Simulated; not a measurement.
# SmCr, PBE: a self-consistent calculation at fixed positions

Program: an electronic-structure code (development build), plane waves with its own PAW datasets. The cell is a known structure type with other elements put in, then strained and with its atoms displaced. It was generated, and needn't be a real material.

## Input

Lengths are in Å, energies in eV and positions fractional. Keys for the starting density, mixing and convergence are left out.

```yaml
crystal:
  lattice:
    - [3.575139, 0.036955, 0.034879]
    - [0.036955, 3.550549, -0.002495]
    - [0.034879, -0.002495, 3.608888]
  atoms:
    - { symbol: Sm, position: [0.520673, 0.511312, 0.51162] }
    - { symbol: Cr, position: [0.008216, 0.027966, 0.986958] }
kpoints:
  mp_grid: { grid: [5, 5, 5], shift: [0.0, 0.0, 0.0] }
magnetization:
  spin_polarized: false
scf:
  occupations: { method: tetrahedron }
  lower_state_search: "off"
hamiltonian:
  pseudopotentials: { kind: paw }
  xc: pbe
basis:
  ecutwfc: 420
```

## Result

- Free energy: -11615.9230 eV per cell, -5807.9615 eV per atom (its zero depends on the PAW datasets)
- Valence electrons: 30
- k-points at the start of the run: 63
- Spin: not polarised

Electrons near each atom are the smooth valence density's integral over a sphere (radii in Å: Sm 1.40, Cr 1.40). The spheres may overlap, only waves up to 11 Å⁻¹ are summed, and the values aren't ionic charges.

| Atom | Electrons |
|---|---|
| Sm 1 | 13.79 |
| Cr 2 | 13.04 |

Long-wave Fourier components of the smooth valence density, as its integral over the cell times exp(-iG·r), in electrons:

| h k l | d, Å | Re | Im |
|---|---|---|---|
| 0 0 1 | 3.608 | 0.29 | 1.62 |
| 1 0 0 | 3.574 | 0.39 | 0.78 |
| 0 1 0 | 3.550 | 0.20 | -1.11 |
| 1 0 1 | 2.564 | 15.4 | -1.21 |
| 1 1 0 | 2.545 | 15.1 | -3.30 |
| 0 1 -1 | 2.533 | 15.1 | -2.08 |
| 0 1 1 | 2.529 | 15.2 | -1.79 |
| 1 0 -1 | 2.515 | 15.2 | -1.49 |
| 1 -1 0 | 2.493 | 15.0 | 0.59 |
| 1 1 1 | 2.092 | 1.53 | 0.49 |
| 1 1 -1 | 2.068 | 1.14 | -1.39 |
| 1 -1 1 | 2.065 | 1.32 | 2.10 |
| 1 -1 -1 | 2.037 | 1.44 | 0.21 |
| 0 0 2 | 1.804 | 9.85 | 0.34 |

This state isn't known to be the ground state.
